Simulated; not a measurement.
# CeClO4Lu2, r2SCAN: a self-consistent calculation at fixed positions

Program: an electronic-structure code (development build), plane waves with its own PAW datasets. The cell is a known structure type with other elements put in, then strained and with its atoms displaced. It was generated, and needn't be a real material.

## Input

Lengths are in Å, energies in eV and positions fractional. Keys for the starting density, mixing and convergence are left out.

```yaml
crystal:
  lattice:
    - [3.817796, -0.005349, -0.003643]
    - [-0.005349, 3.817912, 0.00289]
    - [-0.008408, 0.006672, 8.718967]
  atoms:
    - { symbol: Ce, position: [0.971129, 0.086375, 0.977646] }
    - { symbol: Cl, position: [0.9771, 0.01698, 0.489945] }
    - { symbol: O, position: [0.475186, 0.988214, 0.86472] }
    - { symbol: O, position: [0.015647, 0.491865, 0.822164] }
    - { symbol: O, position: [0.526423, 0.968073, 0.171065] }
    - { symbol: O, position: [0.971722, 0.47418, 0.174835] }
    - { symbol: Lu, position: [0.493509, 0.487827, 0.722503] }
    - { symbol: Lu, position: [0.515359, 0.524725, 0.30236] }
kpoints:
  mp_grid: { grid: [5, 5, 2], shift: [0.5, 0.5, 0.5] }
magnetization:
  spin_polarized: false
scf:
  occupations: { method: fermi_dirac, width: 0.0636 }
  lower_state_search: standard
hamiltonian:
  pseudopotentials: { kind: paw }
  xc: r2scan
basis:
  ecutwfc: 500
```

## Result

- Free energy: -39449.2256 eV per cell, -4931.1532 eV per atom (its zero depends on the PAW datasets)
- Energy extrapolated to zero smearing: -39449.1879 eV per cell
- Valence electrons: 93
- k-points at the start of the run: 25
- Spin: not polarised

Electrons near each atom are the smooth valence density's integral over a sphere (radii in Å: Ce 1.40, Cl 1.28, O 0.95, Lu 1.40). The spheres may overlap, only waves up to 11 Å⁻¹ are summed, and the values aren't ionic charges.

| Atom | Electrons |
|---|---|
| Ce 1 | 9.63 |
| Cl 2 | 6.20 |
| O 3 | 5.83 |
| O 4 | 5.90 |
| O 5 | 5.72 |
| O 6 | 5.74 |
| Lu 7 | 23.13 |
| Lu 8 | 23.10 |

Long-wave Fourier components of the smooth valence density, as its integral over the cell times exp(-iG·r), in electrons:

| h k l | d, Å | Re | Im |
|---|---|---|---|
| 0 0 1 | 8.719 | 4.24 | 1.09 |
| 0 0 2 | 4.359 | -33.4 | 8.78 |
| 0 1 0 | 3.818 | -28.4 | -1.97 |
| 1 0 0 | 3.818 | -27.7 | 3.35 |
| 1 0 -1 | 3.500 | 4.60 | -0.45 |
| 0 1 1 | 3.499 | 15.7 | -4.08 |
| 0 1 -1 | 3.495 | 6.41 | -1.78 |
| 1 0 1 | 3.495 | 14.3 | 0.53 |
| 0 0 3 | 2.906 | 5.92 | -1.56 |
| 1 0 -2 | 2.875 | 33.1 | 3.84 |
| 0 1 2 | 2.874 | 36.7 | -5.50 |
| 0 1 -2 | 2.870 | 39.2 | -0.98 |
| 1 0 2 | 2.869 | 34.6 | -3.71 |
| 1 -1 0 | 2.703 | 21.3 | 5.39 |

This state isn't known to be the ground state.
